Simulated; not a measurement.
# Zn4Sb4S4, BLYP: a self-consistent calculation at fixed positions

Program: an electronic-structure code (development build), plane waves with its own PAW datasets. The cell is a known structure type with other elements put in, at an estimated volume. It was generated, and needn't be a real material.

## Input

Lengths are in Å, energies in eV and positions fractional. Keys for the starting density, mixing and convergence are left out.

```yaml
crystal:
  lattice:
    - [6.13418, 0.0, 0.0]
    - [0.0, 6.060493, 0.0]
    - [-2.342276, 0.0, 5.716727]
  atoms:
    - { symbol: Zn, position: [0.272, 0.0, 0.289] }
    - { symbol: Zn, position: [0.728, 0.0, 0.711] }
    - { symbol: Zn, position: [0.275, 0.502, 0.787] }
    - { symbol: Zn, position: [0.725, 0.498, 0.213] }
    - { symbol: Sb, position: [0.154, 0.371, 0.363] }
    - { symbol: Sb, position: [0.846, 0.629, 0.637] }
    - { symbol: Sb, position: [0.155, 0.129, 0.863] }
    - { symbol: Sb, position: [0.845, 0.871, 0.137] }
    - { symbol: S, position: [0.346, 0.63, 0.175] }
    - { symbol: S, position: [0.654, 0.37, 0.825] }
    - { symbol: S, position: [0.343, 0.869, 0.675] }
    - { symbol: S, position: [0.657, 0.131, 0.325] }
kpoints:
  mp_grid: { grid: [3, 3, 3], shift: [0.5, 0.0, 0.0] }
magnetization:
  spin_polarized: false
scf:
  occupations: { method: fermi_dirac, width: 0.131 }
  lower_state_search: "off"
hamiltonian:
  pseudopotentials: { kind: paw }
  xc: blyp
total_charge: 1
basis:
  ecutwfc: 420
```

## Result

- Free energy: -42953.1393 eV per cell, -3579.4283 eV per atom (its zero depends on the PAW datasets)
- Energy extrapolated to zero smearing: -42952.9780 eV per cell
- Valence electrons: 131
- k-points at the start of the run: 14
- Spin: not polarised

Electrons near each atom are the smooth valence density's integral over a sphere (radii in Å: Zn 1.40, Sb 1.40, S 1.32). The spheres may overlap, only waves up to 11 Å⁻¹ are summed, and the values aren't ionic charges.

| Atom | Electrons |
|---|---|
| Zn 1 | 11.73 |
| Zn 2 | 11.73 |
| Zn 3 | 11.75 |
| Zn 4 | 11.75 |
| Sb 5 | 13.24 |
| Sb 6 | 13.24 |
| Sb 7 | 13.24 |
| Sb 8 | 13.24 |
| S 9 | 5.41 |
| S 10 | 5.41 |
| S 11 | 5.42 |
| S 12 | 5.42 |

Long-wave Fourier components of the smooth valence density, as its integral over the cell times exp(-iG·r), in electrons:

| h k l | d, Å | Re | Im |
|---|---|---|---|
| 0 1 0 | 6.061 | -0.04 | 0.00 |
| 0 0 1 | 5.717 | -0.26 | 0.00 |
| 1 0 0 | 5.676 | 11.5 | 0.00 |
| 1 0 -1 | 5.112 | -0.35 | 0.00 |
| 0 1 1 | 4.159 | 5.55 | 0.00 |
| 0 1 -1 | 4.159 | 6.08 | 0.00 |
| 1 1 0 | 4.143 | -16.3 | 0.00 |
| 1 -1 0 | 4.143 | 17.1 | 0.00 |
| 1 1 -1 | 3.908 | 25.7 | 0.00 |
| 1 -1 -1 | 3.908 | 25.5 | 0.00 |
| 1 0 1 | 3.430 | -0.05 | 0.00 |
| 1 0 -2 | 3.061 | -32.6 | 0.00 |
| 2 0 -1 | 3.043 | 0.80 | 0.00 |
| 0 2 0 | 3.030 | 31.4 | 0.00 |

This state isn't known to be the ground state.
